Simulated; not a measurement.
# Co6Ta2, a composed functional: a self-consistent calculation at fixed positions

Program: an electronic-structure code (development build), plane waves with its own PAW datasets. The cell is a known structure type with other elements put in, at an estimated volume. It was generated, and needn't be a real material.

## Input

Lengths are in Å, energies in eV and positions fractional. Keys for the starting density, mixing and convergence are left out.

```yaml
crystal:
  lattice:
    - [2.569265, 4.450098, 0.0]
    - [-2.569265, 4.450098, 0.0]
    - [0.0, 0.0, 4.134911]
  atoms:
    - { symbol: Co, position: [0.833, 0.833, 0.25] }
    - { symbol: Co, position: [0.167, 0.666, 0.75] }
    - { symbol: Co, position: [0.334, 0.833, 0.25] }
    - { symbol: Co, position: [0.167, 0.167, 0.75] }
    - { symbol: Co, position: [0.833, 0.334, 0.25] }
    - { symbol: Co, position: [0.666, 0.167, 0.75] }
    - { symbol: Ta, position: [0.3333, 0.3334, 0.25] }
    - { symbol: Ta, position: [0.6666, 0.6667, 0.75] }
kpoints:
  mp_grid: { grid: [4, 4, 4], shift: [0.0, 0.0, 0.0] }
magnetization:
  spin_polarized: false
scf:
  occupations: { method: methfessel_paxton, width: 0.1587 }
  lower_state_search: "off"
hamiltonian:
  pseudopotentials: { kind: paw }
  xc: { exchange: pbe, correlation: pbe }
basis:
  ecutwfc: 420
```

## Result

- Free energy: -50622.9327 eV per cell, -6327.8666 eV per atom (its zero depends on the PAW datasets)
- Energy extrapolated to zero smearing: -50622.9323 eV per cell
- Valence electrons: 128
- k-points at the start of the run: 21
- Spin: not polarised

Electrons near each atom are the smooth valence density's integral over a sphere (radii in Å: Co 1.39, Ta 1.40). The spheres may overlap, only waves up to 11 Å⁻¹ are summed, and the values aren't ionic charges.

| Atom | Electrons |
|---|---|
| Co 1 | 17.20 |
| Co 2 | 17.20 |
| Co 3 | 17.20 |
| Co 4 | 17.20 |
| Co 5 | 17.20 |
| Co 6 | 17.20 |
| Ta 7 | 11.66 |
| Ta 8 | 11.66 |

Long-wave Fourier components of the smooth valence density, as its integral over the cell times exp(-iG·r), in electrons:

| h k l | d, Å | Re | Im |
|---|---|---|---|
| 1 1 0 | 4.450 | 5.16 | 0.00 |
| 0 1 0 | 4.450 | 5.15 | 0.00 |
| 1 0 0 | 4.450 | 5.15 | 0.00 |
| 1 1 1 | 3.029 | -10.6 | 0.00 |
| 1 1 -1 | 3.029 | 10.6 | 0.00 |
| 0 1 1 | 3.029 | 10.6 | 0.00 |
| 0 1 -1 | 3.029 | -10.6 | 0.00 |
| 1 0 1 | 3.029 | 10.6 | 0.00 |
| 1 0 -1 | 3.029 | -10.6 | 0.00 |
| 1 2 0 | 2.569 | -12.4 | 0.00 |
| 2 1 0 | 2.569 | -12.4 | 0.00 |
| 1 -1 0 | 2.569 | -12.4 | 0.01 |
| 2 2 0 | 2.225 | -35.5 | 0.00 |
| 0 2 0 | 2.225 | -35.4 | 0.00 |

This state isn't known to be the ground state.
